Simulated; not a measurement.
# Cu8S15SeY8, a composed functional: a self-consistent calculation at fixed positions

Program: an electronic-structure code (development build), plane waves with its own PAW datasets. The cell is a crystal's, with a point defect. It was generated, and needn't be a real material.

## Input

Lengths are in Å, energies in eV and positions fractional. Keys for the starting density, mixing and convergence are left out.

```yaml
crystal:
  lattice:
    - [12.93175, 0.136726, -0.075162]
    - [0.080924, 7.674312, 0.008934]
    - [-0.035147, 0.007058, 6.172371]
  atoms:
    - { symbol: Cu, position: [0.448039, 0.142639, 0.397061] }
    - { symbol: Cu, position: [0.457087, 0.623628, 0.38944] }
    - { symbol: Cu, position: [0.055571, 0.382536, 0.884053] }
    - { symbol: Cu, position: [0.061304, 0.869381, 0.885806] }
    - { symbol: Cu, position: [0.93493, 0.124598, 0.110046] }
    - { symbol: Cu, position: [0.946506, 0.628779, 0.097748] }
    - { symbol: Cu, position: [0.552158, 0.363092, 0.600455] }
    - { symbol: Cu, position: [0.569815, 0.868033, 0.589319] }
    - { symbol: S, position: [0.459906, 0.12068, 0.757535] }
    - { symbol: S, position: [0.463737, 0.619364, 0.741629] }
    - { symbol: Se, position: [0.040942, 0.375649, 0.280952] }
    - { symbol: S, position: [0.036658, 0.891841, 0.270271] }
    - { symbol: S, position: [0.949638, 0.132897, 0.724171] }
    - { symbol: S, position: [0.949033, 0.630134, 0.723612] }
    - { symbol: S, position: [0.530625, 0.38251, 0.238569] }
    - { symbol: S, position: [0.533839, 0.86454, 0.234095] }
    - { symbol: "Y", position: [0.13185, 0.129647, 0.5286] }
    - { symbol: "Y", position: [0.132984, 0.626115, 0.464003] }
    - { symbol: "Y", position: [0.37625, 0.370824, 0.008365] }
    - { symbol: "Y", position: [0.359812, 0.895796, 0.985695] }
    - { symbol: "Y", position: [0.641754, 0.122567, 0.032184] }
    - { symbol: "Y", position: [0.636883, 0.612572, 0.001083] }
    - { symbol: "Y", position: [0.872698, 0.379814, 0.508176] }
    - { symbol: "Y", position: [0.858366, 0.886034, 0.525253] }
    - { symbol: S, position: [0.298121, 0.126396, 0.216355] }
    - { symbol: S, position: [0.297877, 0.613204, 0.214036] }
    - { symbol: S, position: [0.212267, 0.360077, 0.723463] }
    - { symbol: S, position: [0.204844, 0.876891, 0.717641] }
    - { symbol: S, position: [0.790726, 0.130215, 0.27583] }
    - { symbol: S, position: [0.79438, 0.624926, 0.268231] }
    - { symbol: S, position: [0.699811, 0.392312, 0.744619] }
    - { symbol: S, position: [0.700172, 0.881932, 0.775328] }
kpoints:
  mp_grid: { grid: [2, 3, 3], shift: [0.5, 0.5, 0.5] }
magnetization:
  spin_polarized: false
scf:
  occupations: { method: fermi_dirac }
  lower_state_search: "off"
hamiltonian:
  pseudopotentials: { kind: paw }
  xc: { exchange: r2scan, correlation: pbe }
basis:
  ecutwfc: 500
```

## Result

- Free energy: -103033.0207 eV per cell, -3219.7819 eV per atom (its zero depends on the PAW datasets)
- Energy extrapolated to zero smearing: -103033.0207 eV per cell
- Valence electrons: 346
- k-points at the start of the run: 9
- Spin: not polarised

Electrons near each atom are the smooth valence density's integral over a sphere (radii in Å: Cu 1.40, S 1.32, Se 1.40, Y 1.40). The spheres may overlap, only waves up to 11 Å⁻¹ are summed, and the values aren't ionic charges.

| Atom | Electrons |
|---|---|
| Cu 1 | 18.81 |
| Cu 2 | 18.97 |
| Cu 3 | 18.56 |
| Cu 4 | 18.64 |
| Cu 5 | 18.72 |
| Cu 6 | 18.68 |
| Cu 7 | 18.98 |
| Cu 8 | 18.92 |
| S 9 | 5.62 |
| S 10 | 5.61 |
| Se 11 | 15.53 |
| S 12 | 5.57 |
| S 13 | 5.65 |
| S 14 | 5.62 |
| S 15 | 5.77 |
| S 16 | 5.62 |
| Y 17 | 9.15 |
| Y 18 | 8.93 |
| Y 19 | 9.13 |
| Y 20 | 8.99 |
| Y 21 | 8.92 |
| Y 22 | 8.99 |
| Y 23 | 9.12 |
| Y 24 | 8.99 |
| S 25 | 5.67 |
| S 26 | 5.60 |
| S 27 | 5.60 |
| S 28 | 5.73 |
| S 29 | 5.75 |
| S 30 | 5.61 |
| S 31 | 5.69 |
| S 32 | 5.81 |

Long-wave Fourier components of the smooth valence density, as its integral over the cell times exp(-iG·r), in electrons:

| h k l | d, Å | Re | Im |
|---|---|---|---|
| 1 0 0 | 12.929 | 7.93 | 1.78 |
| 0 1 0 | 7.673 | -8.55 | -9.83 |
| 1 1 0 | 6.660 | -8.85 | -0.39 |
| 1 -1 0 | 6.538 | -0.90 | 5.78 |
| 2 0 0 | 6.465 | 108 | -7.06 |
| 0 0 1 | 6.172 | -6.79 | -9.38 |
| 1 0 -1 | 5.595 | 52.0 | 0.59 |
| 1 0 1 | 5.545 | 50.6 | -5.66 |
| 2 1 0 | 4.996 | -9.55 | -3.90 |
| 2 -1 0 | 4.893 | -18.1 | 11.1 |
| 0 1 1 | 4.815 | -5.54 | 12.8 |
| 0 1 -1 | 4.803 | 8.43 | -4.44 |
| 1 1 -1 | 4.536 | 2.95 | -3.09 |
| 1 1 1 | 4.519 | 1.51 | 6.04 |

This state isn't known to be the ground state.
